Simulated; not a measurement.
# S4SrLi2, r2SCAN: a self-consistent calculation at fixed positions

Program: an electronic-structure code (development build), plane waves with its own PAW datasets. The cell is a crystal's, with a point defect. It was generated, and needn't be a real material.

## Input

Lengths are in Å, energies in eV and positions fractional. Keys for the starting density, mixing and convergence are left out.

```yaml
crystal:
  lattice:
    - [-3.168839, 3.170826, 3.836624]
    - [3.256193, -3.339265, 4.052519]
    - [3.265812, 3.436239, -3.97879]
  atoms:
    - { symbol: S, position: [0.167184, 0.545843, 0.023119] }
    - { symbol: S, position: [0.493836, 0.483387, 0.62] }
    - { symbol: S, position: [0.525735, 0.123152, 0.985264] }
    - { symbol: S, position: [0.837965, 0.833488, 0.384166] }
    - { symbol: Sr, position: [0.992396, 0.029116, 0.012942] }
    - { symbol: Li, position: [0.79037, 0.243768, 0.495875] }
    - { symbol: Li, position: [0.279344, 0.765644, 0.515534] }
kpoints:
  mp_grid: { grid: [4, 4, 4], shift: [0.0, 0.5, 0.5] }
magnetization:
  spin_polarized: false
scf:
  occupations: { method: fermi_dirac }
  lower_state_search: "off"
hamiltonian:
  pseudopotentials: { kind: paw }
  xc: r2scan
total_charge: 2
basis:
  ecutwfc: 500
```

## Result

- Free energy: -7597.3394 eV per cell, -1085.3342 eV per atom (its zero depends on the PAW datasets)
- Energy extrapolated to zero smearing: -7597.2047 eV per cell
- Valence electrons: 38
- k-points at the start of the run: 32
- Spin: not polarised

Electrons near each atom are the smooth valence density's integral over a sphere (radii in Å: S 1.32, Sr 1.40, Li 1.40). The spheres may overlap, only waves up to 11 Å⁻¹ are summed, and the values aren't ionic charges.

| Atom | Electrons |
|---|---|
| S 1 | 4.76 |
| S 2 | 4.78 |
| S 3 | 4.86 |
| S 4 | 4.78 |
| Sr 5 | 7.91 |
| Li 6 | 2.60 |
| Li 7 | 2.76 |

Long-wave Fourier components of the smooth valence density, as its integral over the cell times exp(-iG·r), in electrons:

| h k l | d, Å | Re | Im |
|---|---|---|---|
| 0 1 -1 | 5.172 | 4.32 | -1.57 |
| 0 1 0 | 5.082 | 4.12 | 0.24 |
| 1 0 -1 | 4.967 | 3.89 | 0.53 |
| 1 0 0 | 4.956 | 2.94 | 0.77 |
| 0 0 1 | 4.710 | 4.46 | -0.51 |
| 1 -1 0 | 4.569 | 4.00 | 2.45 |
| 1 1 -1 | 3.941 | -4.51 | 0.68 |
| 1 -1 1 | 3.300 | 0.49 | 0.59 |
| 1 -1 -1 | 3.259 | -0.65 | 1.31 |
| 0 2 -1 | 3.055 | 8.33 | -9.64 |
| 1 1 -2 | 3.044 | 7.86 | 7.99 |
| 1 1 0 | 3.002 | 7.25 | 5.51 |
| 2 0 -1 | 2.918 | 6.69 | -7.89 |
| 0 1 -2 | 2.815 | 5.33 | -5.01 |

This state isn't known to be the ground state.
